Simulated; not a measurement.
# K2Nb2Ga8Ag4, r2SCAN: a self-consistent calculation at fixed positions

Program: an electronic-structure code (development build), plane waves with its own PAW datasets. The cell is a known structure type with other elements put in, at an estimated volume. It was generated, and needn't be a real material.

## Input

Lengths are in Å, energies in eV and positions fractional. Keys for the starting density, mixing and convergence are left out.

```yaml
crystal:
  lattice:
    - [-7.36471, 0.0, 0.0]
    - [0.0, 0.0, 5.416529]
    - [0.0, 9.049271, 2.708265]
  atoms:
    - { symbol: K, position: [0.75, 0.4585, 0.362] }
    - { symbol: K, position: [0.25, 0.8205, 0.638] }
    - { symbol: Nb, position: [0.75, 0.9982, 0.77926] }
    - { symbol: Nb, position: [0.25, 0.77746, 0.22074] }
    - { symbol: Ga, position: [0.75, 0.64814, 0.99196] }
    - { symbol: Ga, position: [0.25, 0.6401, 0.00804] }
    - { symbol: Ag, position: [0.75, 0.47267, 0.78263] }
    - { symbol: Ag, position: [0.25, 0.2553, 0.21737] }
    - { symbol: Ga, position: [0.00575, 0.24472, 0.782] }
    - { symbol: Ga, position: [0.99425, 0.02672, 0.218] }
    - { symbol: Ga, position: [0.49425, 0.24472, 0.782] }
    - { symbol: Ga, position: [0.50575, 0.02672, 0.218] }
    - { symbol: Ag, position: [0.0, 0.91155, 0.0] }
    - { symbol: Ag, position: [0.5, 0.91155, 0.0] }
    - { symbol: Ga, position: [0.75, 0.85879, 0.57522] }
    - { symbol: Ga, position: [0.25, 0.43401, 0.42478] }
kpoints:
  mp_grid: { grid: [3, 4, 2], shift: [0.0, 0.0, 0.5] }
magnetization:
  spin_polarized: false
scf:
  occupations: { method: fermi_dirac }
  lower_state_search: "off"
hamiltonian:
  pseudopotentials: { kind: paw }
  xc: r2scan
basis:
  ecutwfc: 500
```

## Result

- Free energy: -72934.4517 eV per cell, -4558.4032 eV per atom (its zero depends on the PAW datasets)
- Energy extrapolated to zero smearing: -72934.3405 eV per cell
- Valence electrons: 224
- k-points at the start of the run: 8
- Spin: not polarised

Electrons near each atom are the smooth valence density's integral over a sphere (radii in Å: K 1.40, Nb 1.40, Ga 1.40, Ag 1.40). The spheres may overlap, only waves up to 11 Å⁻¹ are summed, and the values aren't ionic charges.

| Atom | Electrons |
|---|---|
| K 1 | 7.84 |
| K 2 | 7.84 |
| Nb 3 | 12.03 |
| Nb 4 | 12.03 |
| Ga 5 | 12.52 |
| Ga 6 | 12.52 |
| Ag 7 | 18.67 |
| Ag 8 | 18.68 |
| Ga 9 | 12.48 |
| Ga 10 | 12.48 |
| Ga 11 | 12.48 |
| Ga 12 | 12.48 |
| Ag 13 | 18.64 |
| Ag 14 | 18.64 |
| Ga 15 | 12.19 |
| Ga 16 | 12.19 |

Long-wave Fourier components of the smooth valence density, as its integral over the cell times exp(-iG·r), in electrons:

| h k l | d, Å | Re | Im |
|---|---|---|---|
| 0 0 1 | 9.049 | 49.8 | 0.00 |
| 1 0 1 | 5.712 | -52.8 | 0.00 |
| 1 0 -1 | 5.712 | 52.8 | 0.00 |
| 0 1 0 | 5.189 | 25.4 | 8.64 |
| 0 1 1 | 5.189 | 25.3 | 8.64 |
| 0 0 2 | 4.525 | -23.3 | 0.00 |
| 1 1 0 | 4.242 | -9.50 | 1.74 |
| 1 1 1 | 4.242 | 9.50 | -1.74 |
| 1 -1 0 | 4.242 | 9.50 | 1.74 |
| 1 -1 -1 | 4.242 | -9.50 | -1.74 |
| 0 1 -1 | 4.030 | 18.0 | 31.3 |
| 0 1 2 | 4.030 | 18.0 | 31.3 |
| 1 0 2 | 3.855 | -14.9 | 0.00 |
| 1 0 -2 | 3.855 | 14.9 | 0.00 |

This state isn't known to be the ground state.
